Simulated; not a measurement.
# S4GeHgCu2, PBEsol +U: a self-consistent calculation at fixed positions

Program: an electronic-structure code (development build), plane waves with its own PAW datasets. The cell matches entry 1532032 of the Crystallography Open Database, at 1.016 times its volume per atom.

## Input

Lengths are in Å, energies in eV and positions fractional. Keys for the starting density, mixing and convergence are left out.

```yaml
crystal:
  lattice:
    - [-2.75869392, 2.75869392, 5.30005265]
    - [2.75869392, -2.75869392, 5.30005265]
    - [2.75869392, 2.75869392, -5.30005265]
  atoms:
    - { symbol: S, position: [0.4, 0.4, 0.5358] }
    - { symbol: S, position: [0.6, 0.1358, 0.0] }
    - { symbol: S, position: [0.8642, 0.8642, 0.4642] }
    - { symbol: S, position: [0.1358, 0.6, 0.0] }
    - { symbol: Ge, position: [0.5, 0.5, 0.0] }
    - { symbol: Hg, position: [0.0, 0.0, 0.0] }
    - { symbol: Cu, position: [0.75, 0.25, 0.5] }
    - { symbol: Cu, position: [0.25, 0.75, 0.5] }
kpoints:
  mp_grid: { grid: [4, 4, 5], shift: [0.0, 0.0, 0.0] }
magnetization:
  spin_polarized: false
scf:
  occupations: { method: fermi_dirac }
hamiltonian:
  pseudopotentials: { kind: paw }
  xc: pbesol
  hubbard:
    projectors: all-electron-ortho-atomic
    sites: [{ species: Cu, l: d, u_eff: 4.71 }]
basis:
  ecutwfc: 420
```

## Result

- Free energy: -34640.3631 eV per cell, -4330.0454 eV per atom (its zero depends on the PAW datasets)
- Energy extrapolated to zero smearing: -34640.3605 eV per cell
- Valence electrons: 96
- k-points at the start of the run: 27
- Spin: not polarised

Electrons near each atom are the smooth valence density's integral over a sphere (radii in Å: S 1.32, Ge 1.40, Hg 1.40, Cu 1.40). The spheres may overlap, only waves up to 11 Å⁻¹ are summed, and the values aren't ionic charges.

| Atom | Electrons |
|---|---|
| S 1 | 5.40 |
| S 2 | 5.40 |
| S 3 | 5.40 |
| S 4 | 5.40 |
| Ge 5 | 13.17 |
| Hg 6 | 18.68 |
| Cu 7 | 18.77 |
| Cu 8 | 18.77 |

Eigenvalues of the Hubbard occupation matrices (for one spin):

- Cu 7 3d: 0.98 0.99 0.99 0.99 0.99
- Cu 8 3d: 0.98 0.99 0.99 0.99 0.99

Long-wave Fourier components of the smooth valence density, as its integral over the cell times exp(-iG·r), in electrons:

| h k l | d, Å | Re | Im |
|---|---|---|---|
| 1 1 -1 | 5.300 | -7.27 | 0.00 |
| 1 0 -1 | 4.894 | 3.37 | 0.00 |
| 0 1 0 | 4.894 | 3.37 | 0.00 |
| 0 1 -1 | 4.894 | 3.37 | 0.00 |
| 1 0 0 | 4.894 | 3.37 | 0.00 |
| 0 0 1 | 3.901 | -6.40 | 0.00 |
| 1 -1 0 | 3.901 | -6.40 | 0.00 |
| 0 2 -1 | 3.142 | 52.5 | -11.0 |
| 1 1 -2 | 3.142 | 52.5 | 11.0 |
| 2 0 -1 | 3.142 | 52.5 | -11.0 |
| 1 1 0 | 3.142 | 52.5 | 11.0 |
| 2 1 -2 | 2.975 | 3.85 | 0.00 |
| 1 2 -2 | 2.975 | 3.85 | 0.00 |
| 1 2 -1 | 2.975 | 3.85 | 0.00 |

This state isn't known to be the ground state.
